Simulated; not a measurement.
# Au2Ru2Yb, PBE: a self-consistent calculation at fixed positions

Program: an electronic-structure code (development build), plane waves with its own PAW datasets. The cell is a known structure type with other elements put in, at an estimated volume. It was generated, and needn't be a real material.

## Input

Lengths are in Å, energies in eV and positions fractional. Keys for the starting density, mixing and convergence are left out.

```yaml
crystal:
  lattice:
    - [0.0, 4.201533, 0.0]
    - [4.201533, 0.0, 0.0]
    - [2.100766, 2.100766, -4.879796]
  atoms:
    - { symbol: Au, position: [0.375, 0.375, 0.25] }
    - { symbol: Au, position: [0.625, 0.625, 0.75] }
    - { symbol: Ru, position: [0.75, 0.25, 0.5] }
    - { symbol: Ru, position: [0.25, 0.75, 0.5] }
    - { symbol: Yb, position: [0.0, 0.0, 0.0] }
kpoints:
  mp_grid: { grid: [5, 5, 4], shift: [0.0, 0.0, 0.5] }
magnetization:
  spin_polarized: false
scf:
  occupations: { method: fermi_dirac }
  lower_state_search: "off"
hamiltonian:
  pseudopotentials: { kind: paw }
  xc: pbe
basis:
  ecutwfc: 420
```

## Result

- Free energy: -51847.3101 eV per cell, -10369.4620 eV per atom (its zero depends on the PAW datasets)
- Energy extrapolated to zero smearing: -51847.1608 eV per cell
- Valence electrons: 94
- k-points at the start of the run: 30
- Spin: not polarised

Electrons near each atom are the smooth valence density's integral over a sphere (radii in Å: Au 1.40, Ru 1.40, Yb 1.40). The spheres may overlap, only waves up to 11 Å⁻¹ are summed, and the values aren't ionic charges.

| Atom | Electrons |
|---|---|
| Au 1 | 18.51 |
| Au 2 | 18.51 |
| Ru 3 | 15.55 |
| Ru 4 | 15.55 |
| Yb 5 | 22.03 |

Long-wave Fourier components of the smooth valence density, as its integral over the cell times exp(-iG·r), in electrons:

| h k l | d, Å | Re | Im |
|---|---|---|---|
| 0 0 1 | 4.880 | -5.85 | 0.00 |
| 0 1 0 | 3.859 | -1.12 | 0.00 |
| 0 1 1 | 3.859 | -1.12 | 0.00 |
| 1 0 0 | 3.859 | -1.12 | 0.00 |
| 1 0 1 | 3.859 | -1.12 | 0.00 |
| 1 1 1 | 2.971 | 20.2 | 0.00 |
| 1 -1 0 | 2.971 | 20.2 | 0.00 |
| 0 1 -1 | 2.572 | 28.9 | 0.00 |
| 1 0 -1 | 2.572 | 28.9 | 0.00 |
| 0 1 2 | 2.572 | 28.9 | 0.00 |
| 1 0 2 | 2.572 | 28.9 | 0.00 |
| 1 1 0 | 2.538 | 30.9 | 0.00 |
| 1 1 2 | 2.538 | 30.9 | 0.00 |
| 1 -1 1 | 2.538 | 30.9 | 0.00 |

This state isn't known to be the ground state.
